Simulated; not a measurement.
# Sr2MoFeO6, r2SCAN with spin-orbit coupling: a self-consistent calculation at fixed positions

Program: an electronic-structure code (development build), plane waves with its own PAW datasets. The cell is strained, with displaced atoms. It was generated, and needn't be a real material.

## Input

Lengths are in Å, energies in eV and positions fractional. Keys for the starting density, mixing and convergence are left out.

```yaml
crystal:
  lattice:
    - [-0.020476, 5.533329, -0.002237]
    - [5.550671, -0.020476, -0.007905]
    - [2.770706, 2.758013, -3.947173]
  atoms:
    - { symbol: Sr, position: [0.753311, 0.246824, 0.490213] }
    - { symbol: Sr, position: [0.252166, 0.759946, 0.492065] }
    - { symbol: Mo, position: [0.497359, 0.50073, 0.995594] }
    - { symbol: Fe, position: [0.998344, 0.995647, 0.99873] }
    - { symbol: O, position: [0.240271, 0.236136, 0.523519] }
    - { symbol: O, position: [0.766954, 0.773028, 0.467776] }
    - { symbol: O, position: [0.242654, 0.245892, 0.009144] }
    - { symbol: O, position: [0.24976, 0.742421, 0.006878] }
    - { symbol: O, position: [0.750598, 0.753338, 0.005987] }
    - { symbol: O, position: [0.737437, 0.23833, 0.008656] }
kpoints:
  mp_grid: { grid: [4, 4, 5], shift: [0.5, 0.0, 0.0] }
magnetization:
  noncollinear: true
  spin_orbit: true
scf:
  occupations: { method: fermi_dirac }
hamiltonian:
  pseudopotentials: { kind: paw_fr }
  xc: r2scan
basis:
  ecutwfc: 500
```

## Result

- Free energy: -19968.1784 eV per cell, -1996.8178 eV per atom (its zero depends on the PAW datasets)
- Energy extrapolated to zero smearing: -19968.1550 eV per cell
- Valence electrons: 86
- k-points at the start of the run: 40
- Spin: spinor wavefunctions, with every site's spin moment under 0.01 μB

Electrons near each atom are the smooth valence density's integral over a sphere (radii in Å: Sr 1.40, Mo 1.40, Fe 1.40, O 0.95). The spheres may overlap, only waves up to 11 Å⁻¹ are summed, and the values aren't ionic charges.

| Atom | Electrons |
|---|---|
| Sr 1 | 8.02 |
| Sr 2 | 8.02 |
| Mo 3 | 13.16 |
| Fe 4 | 16.86 |
| O 5 | 5.74 |
| O 6 | 5.74 |
| O 7 | 5.75 |
| O 8 | 5.76 |
| O 9 | 5.75 |
| O 10 | 5.74 |

Long-wave Fourier components of the smooth valence density, as the integral over the cell of the density times exp(-iG·r), in electrons:

| h k l | d, Å | Re | Im |
|---|---|---|---|
| 0 1 1 | 4.545 | 3.43 | 0.22 |
| 0 1 0 | 4.532 | 5.41 | 0.36 |
| 1 0 1 | 4.531 | 4.04 | -0.16 |
| 1 0 0 | 4.527 | 4.02 | -0.05 |
| 0 0 1 | 3.942 | 20.5 | -1.59 |
| 1 -1 0 | 3.933 | 20.4 | 0.40 |
| 1 1 1 | 3.904 | 20.3 | 1.28 |
| 1 -1 -1 | 2.786 | 17.6 | -0.25 |
| 1 -1 1 | 2.782 | 17.7 | 0.82 |
| 1 1 2 | 2.778 | 17.6 | 2.29 |
| 0 2 1 | 2.775 | 17.5 | 0.41 |
| 1 1 0 | 2.770 | 17.6 | 1.26 |
| 2 0 1 | 2.767 | 17.5 | 0.53 |
| 0 1 2 | 2.378 | 2.71 | 0.12 |

A later search on this cell and these settings reached a state 70 meV per atom lower, so the state above isn't the ground state.
